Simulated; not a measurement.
# O8K4As4, a composed functional: a self-consistent calculation at fixed positions

Program: an electronic-structure code (development build), plane waves with its own PAW datasets. The cell is strained, with displaced atoms. It was generated, and needn't be a real material.

## Input

Lengths are in Å, energies in eV and positions fractional. Keys for the starting density, mixing and convergence are left out.

```yaml
crystal:
  lattice:
    - [7.247279, 0.259324, 0.285926]
    - [0.271258, 7.773122, -0.083468]
    - [0.215585, -0.060165, 5.37434]
  atoms:
    - { symbol: O, position: [0.259466, 0.065245, 0.27778] }
    - { symbol: O, position: [0.699979, 0.934863, 0.737874] }
    - { symbol: O, position: [0.271257, 0.443415, 0.757606] }
    - { symbol: O, position: [0.739783, 0.539101, 0.239136] }
    - { symbol: K, position: [0.357992, 0.404358, 0.234968] }
    - { symbol: K, position: [0.63946, 0.596273, 0.768523] }
    - { symbol: K, position: [0.380511, 0.093344, 0.756735] }
    - { symbol: K, position: [0.674474, 0.899578, 0.292141] }
    - { symbol: O, position: [0.266404, 0.730037, 0.978131] }
    - { symbol: O, position: [0.740623, 0.201878, 0.492865] }
    - { symbol: O, position: [0.708761, 0.252745, 0.03155] }
    - { symbol: O, position: [0.261934, 0.76619, 0.497316] }
    - { symbol: As, position: [0.157686, 0.882731, 0.252243] }
    - { symbol: As, position: [0.861168, 0.099115, 0.745312] }
    - { symbol: As, position: [0.156385, 0.638152, 0.733469] }
    - { symbol: As, position: [0.852754, 0.381321, 0.27421] }
kpoints:
  mp_grid: { grid: [3, 3, 4], shift: [0.5, 0.0, 0.5] }
magnetization:
  spin_polarized: false
scf:
  occupations: { method: fermi_dirac }
  lower_state_search: "off"
hamiltonian:
  pseudopotentials: { kind: paw }
  xc:
    exchange: { pbe: { weight: 1.0, kappa: 0.863, mu: 0.2756 } }
    correlation: pbe
basis:
  ecutwfc: 420
```

## Result

- Free energy: -30321.1857 eV per cell, -1895.0741 eV per atom (its zero depends on the PAW datasets)
- Energy extrapolated to zero smearing: -30321.1857 eV per cell
- Valence electrons: 144
- k-points at the start of the run: 18
- Spin: not polarised

Electrons near each atom are the smooth valence density's integral over a sphere (radii in Å: O 0.95, K 1.40, As 1.40). The spheres may overlap, only waves up to 11 Å⁻¹ are summed, and the values aren't ionic charges.

| Atom | Electrons |
|---|---|
| O 1 | 5.77 |
| O 2 | 5.69 |
| O 3 | 5.75 |
| O 4 | 6.13 |
| K 5 | 7.85 |
| K 6 | 7.84 |
| K 7 | 7.86 |
| K 8 | 7.89 |
| O 9 | 5.78 |
| O 10 | 5.68 |
| O 11 | 5.58 |
| O 12 | 5.83 |
| As 13 | 15.30 |
| As 14 | 14.57 |
| As 15 | 15.61 |
| As 16 | 15.89 |

Long-wave Fourier components of the smooth valence density, as the integral over the cell of the density times exp(-iG·r), in electrons:

| h k l | d, Å | Re | Im |
|---|---|---|---|
| 0 1 0 | 7.756 | 3.47 | 2.18 |
| 1 0 0 | 7.216 | 6.66 | -0.22 |
| 1 1 0 | 5.484 | 30.4 | 3.41 |
| 0 0 1 | 5.360 | -4.71 | -0.21 |
| 1 -1 0 | 5.103 | -27.6 | 0.48 |
| 1 0 1 | 4.479 | -1.11 | -4.60 |
| 0 1 -1 | 4.465 | -0.13 | -2.98 |
| 0 1 1 | 4.357 | -10.5 | 1.51 |
| 1 0 -1 | 4.146 | -5.78 | 1.23 |
| 1 1 1 | 3.918 | -29.1 | -0.19 |
| 0 2 0 | 3.878 | 8.52 | -1.15 |
| 1 -1 1 | 3.841 | -26.2 | -2.53 |
| 1 1 -1 | 3.754 | 30.8 | 1.11 |
| 2 0 0 | 3.608 | -56.1 | -0.84 |

This state isn't known to be the ground state.
